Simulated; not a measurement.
# P2S7TaCs, a composed functional: a self-consistent calculation at fixed positions

Program: an electronic-structure code (development build), plane waves with its own PAW datasets. The cell is a known structure type with other elements put in, at an estimated volume, with no exact symmetry. It was generated, and needn't be a real material.

## Input

Lengths are in Å, energies in eV and positions fractional. Keys for the starting density, mixing and convergence are left out.

```yaml
crystal:
  lattice:
    - [4.05210481, 4.71323523, -0.00116971]
    - [4.21184925, -4.85759616, -0.1312814]
    - [1.02131623, -0.10710124, -6.75757315]
  atoms:
    - { symbol: P, position: [0.953984, 0.664199, 0.583772] }
    - { symbol: P, position: [0.337166, 0.080073, 0.41114] }
    - { symbol: S, position: [0.689361, 0.603193, 0.801695] }
    - { symbol: S, position: [0.378549, 0.344552, 0.225233] }
    - { symbol: S, position: [0.847957, 0.491817, 0.317835] }
    - { symbol: S, position: [0.480833, 0.171489, 0.646259] }
    - { symbol: S, position: [0.182617, 0.546169, 0.733886] }
    - { symbol: S, position: [0.431312, 0.806021, 0.28774] }
    - { symbol: S, position: [0.014601, 0.996717, 0.447518] }
    - { symbol: Ta, position: [0.495511, 0.493673, 0.478653] }
    - { symbol: Cs, position: [0.889033, 0.115182, 0.974331] }
kpoints:
  mp_grid: { grid: [3, 3, 3], shift: [0.5, 0.0, 0.0] }
magnetization:
  spin_polarized: false
scf:
  occupations: { method: fermi_dirac, width: 0.0786 }
  lower_state_search: "off"
hamiltonian:
  pseudopotentials: { kind: paw }
  xc: { exchange: r2scan, correlation: pbesol }
basis:
  ecutwfc: 500
```

## Result

- Free energy: -23541.0028 eV per cell, -2140.0912 eV per atom (its zero depends on the PAW datasets)
- Energy extrapolated to zero smearing: -23540.9524 eV per cell
- Valence electrons: 74
- k-points at the start of the run: 14
- Spin: not polarised

Electrons near each atom are the smooth valence density's integral over a sphere (radii in Å: P 1.39, S 1.32, Ta 1.40, Cs 1.40). The spheres may overlap, only waves up to 11 Å⁻¹ are summed, and the values aren't ionic charges.

| Atom | Electrons |
|---|---|
| P 1 | 5.17 |
| P 2 | 5.81 |
| S 3 | 5.44 |
| S 4 | 5.81 |
| S 5 | 5.38 |
| S 6 | 5.75 |
| S 7 | 5.57 |
| S 8 | 5.53 |
| S 9 | 5.64 |
| Ta 10 | 11.67 |
| Cs 11 | 6.70 |

Long-wave Fourier components of the smooth valence density, as its integral over the cell times exp(-iG·r), in electrons:

| h k l | d, Å | Re | Im |
|---|---|---|---|
| 0 0 1 | 6.739 | -20.2 | -2.82 |
| 0 1 0 | 6.295 | -11.9 | -2.88 |
| 1 0 0 | 6.114 | -9.02 | -0.54 |
| 0 1 1 | 4.972 | 5.86 | -5.50 |
| 1 0 1 | 4.790 | 6.26 | 10.6 |
| 1 -1 0 | 4.782 | 11.4 | -5.51 |
| 1 0 -1 | 4.305 | 12.5 | 1.54 |
| 0 1 -1 | 4.301 | 9.01 | 0.08 |
| 1 1 0 | 4.074 | 6.59 | 0.48 |
| 1 -1 -1 | 3.949 | -6.24 | 12.9 |
| 1 -1 1 | 3.852 | -6.42 | 8.77 |
| 1 1 1 | 3.772 | -8.99 | -3.73 |
| 0 0 2 | 3.369 | 0.60 | 6.23 |
| 1 1 -1 | 3.257 | 2.92 | 0.86 |

This state isn't known to be the ground state.
